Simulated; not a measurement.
# ScPd3, a composed functional: a self-consistent calculation at fixed positions

Program: an electronic-structure code (development build), plane waves with its own PAW datasets. The cell is a known structure type with other elements put in, then strained and with its atoms displaced. It was generated, and needn't be a real material.

## Input

Lengths are in Å, energies in eV and positions fractional. Keys for the starting density, mixing and convergence are left out.

```yaml
crystal:
  lattice:
    - [3.99454, -0.046329, 0.038797]
    - [-0.046329, 4.004666, -0.064987]
    - [0.038797, -0.064987, 4.033566]
  atoms:
    - { symbol: Sc, position: [0.979453, 0.969069, 0.022675] }
    - { symbol: Pd, position: [0.989892, 0.520584, 0.546217] }
    - { symbol: Pd, position: [0.520243, 0.03776, 0.497298] }
    - { symbol: Pd, position: [0.478363, 0.479106, 0.03327] }
kpoints:
  mp_grid: { grid: [5, 5, 5], shift: [0.0, 0.0, 0.0] }
magnetization:
  spin_polarized: false
scf:
  occupations: { method: tetrahedron }
  lower_state_search: "off"
hamiltonian:
  pseudopotentials: { kind: paw }
  xc: { exchange: pbe, correlation: none }
basis:
  ecutwfc: 420
```

## Result

- Free energy: -22832.1434 eV per cell, -5708.0358 eV per atom (its zero depends on the PAW datasets)
- Valence electrons: 65
- k-points at the start of the run: 63
- Spin: not polarised

Electrons near each atom are the smooth valence density's integral over a sphere (radii in Å: Sc 1.40, Pd 1.40). The spheres may overlap, only waves up to 11 Å⁻¹ are summed, and the values aren't ionic charges.

| Atom | Electrons |
|---|---|
| Sc 1 | 9.70 |
| Pd 2 | 17.42 |
| Pd 3 | 17.43 |
| Pd 4 | 17.42 |

Long-wave Fourier components of the smooth valence density, as its integral over the cell times exp(-iG·r), in electrons:

| h k l | d, Å | Re | Im |
|---|---|---|---|
| 0 0 1 | 4.031 | -6.05 | -0.23 |
| 0 1 0 | 4.002 | -6.54 | -1.78 |
| 1 0 0 | 3.993 | -6.09 | 1.77 |
| 0 1 -1 | 2.887 | -4.68 | 2.91 |
| 1 0 1 | 2.864 | -4.92 | 2.04 |
| 1 -1 0 | 2.860 | -4.90 | -3.72 |
| 1 0 -1 | 2.811 | -4.10 | -7.57 |
| 0 1 1 | 2.796 | -5.75 | -0.95 |
| 1 1 0 | 2.795 | -5.02 | 9.46 |
| 1 -1 1 | 2.373 | 32.4 | -2.65 |
| 1 1 -1 | 2.307 | 29.4 | 4.95 |
| 1 -1 -1 | 2.293 | 30.2 | 7.22 |
| 1 1 1 | 2.287 | 30.2 | -4.74 |
| 0 0 2 | 2.016 | 24.5 | -8.04 |

This state isn't known to be the ground state.
